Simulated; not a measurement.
# Br7Ag7, PBE: a self-consistent calculation at fixed positions

Program: an electronic-structure code (development build), plane waves with its own PAW datasets. The cell is a slab in vacuum. It was generated, and needn't be a real material.

## Input

Lengths are in Å, energies in eV and positions fractional. Keys for the starting density, mixing and convergence are left out.

```yaml
crystal:
  lattice:
    - [4.098486, 0.0, 0.0]
    - [-2.103342, -3.474193, 0.0]
    - [0.0, 0.0, 38.47072761]
  atoms:
    - { symbol: Br, position: [0.407105, 0.563852, 0.22094721] }
    - { symbol: Br, position: [0.072888, 0.975194, 0.3045491] }
    - { symbol: Br, position: [0.596304, 0.151082, 0.39244065] }
    - { symbol: Br, position: [0.258217, 0.362659, 0.48003317] }
    - { symbol: Br, position: [0.970493, 0.787697, 0.56775208] }
    - { symbol: Br, position: [0.627875, 0.109683, 0.64621099] }
    - { symbol: Br, position: [0.146153, 0.350987, 0.73877632] }
    - { symbol: Ag, position: [0.673818, 0.245456, 0.26650709] }
    - { symbol: Ag, position: [0.304615, 0.470656, 0.35955896] }
    - { symbol: Ag, position: [0.056098, 0.838314, 0.4351424] }
    - { symbol: Ag, position: [0.665101, 0.085175, 0.52088374] }
    - { symbol: Ag, position: [0.301528, 0.414546, 0.60968891] }
    - { symbol: Ag, position: [0.952382, 0.763528, 0.6908779] }
    - { symbol: Ag, position: [0.492508, 0.130068, 0.77905279] }
kpoints:
  mp_grid: { grid: [5, 5, 1], shift: [0.0, 0.0, 0.0] }
magnetization:
  spin_polarized: false
scf:
  occupations: { method: fermi_dirac }
  lower_state_search: "off"
hamiltonian:
  pseudopotentials: { kind: paw }
  xc: pbe
efield:
  axis: 3
  dipole_correction: true
basis:
  ecutwfc: 420
```

## Result

- Free energy: -72617.9205 eV per cell, -5186.9943 eV per atom (its zero depends on the PAW datasets)
- Energy extrapolated to zero smearing: -72617.8523 eV per cell
- Valence electrons: 182
- k-points at the start of the run: 13
- Spin: not polarised

Electrons near each atom are the smooth valence density's integral over a sphere (radii in Å: Br 1.40, Ag 1.40). The spheres may overlap, only waves up to 11 Å⁻¹ are summed, and the values aren't ionic charges.

| Atom | Electrons |
|---|---|
| Br 1 | 5.93 |
| Br 2 | 6.10 |
| Br 3 | 6.23 |
| Br 4 | 6.15 |
| Br 5 | 6.09 |
| Br 6 | 6.13 |
| Br 7 | 6.10 |
| Ag 8 | 17.90 |
| Ag 9 | 17.99 |
| Ag 10 | 18.00 |
| Ag 11 | 17.90 |
| Ag 12 | 17.98 |
| Ag 13 | 17.86 |
| Ag 14 | 17.87 |

Long-wave Fourier components of the smooth valence density, as its integral over the cell times exp(-iG·r), in electrons:

| h k l | d, Å | Re | Im |
|---|---|---|---|
| 0 0 1 | 38.471 | -92.7 | 6.54 |
| 0 0 2 | 19.235 | -26.4 | 4.15 |
| 0 0 3 | 12.824 | 18.9 | -6.02 |
| 0 0 4 | 9.618 | 18.4 | -3.51 |
| 0 0 5 | 7.694 | 5.94 | -3.08 |
| 0 0 6 | 6.412 | -17.5 | 8.38 |
| 0 0 7 | 5.496 | -11.3 | 11.2 |
| 0 0 8 | 4.809 | 15.3 | -15.4 |
| 0 0 9 | 4.274 | 0.12 | -13.3 |
| 0 0 10 | 3.847 | 4.42 | 9.38 |
| 1 -1 0 | 3.554 | -4.76 | -13.0 |
| 1 -1 1 | 3.539 | 6.38 | -0.08 |
| 1 -1 -1 | 3.539 | -17.2 | -5.62 |
| 1 0 0 | 3.506 | -9.79 | -8.13 |

This state isn't known to be the ground state.
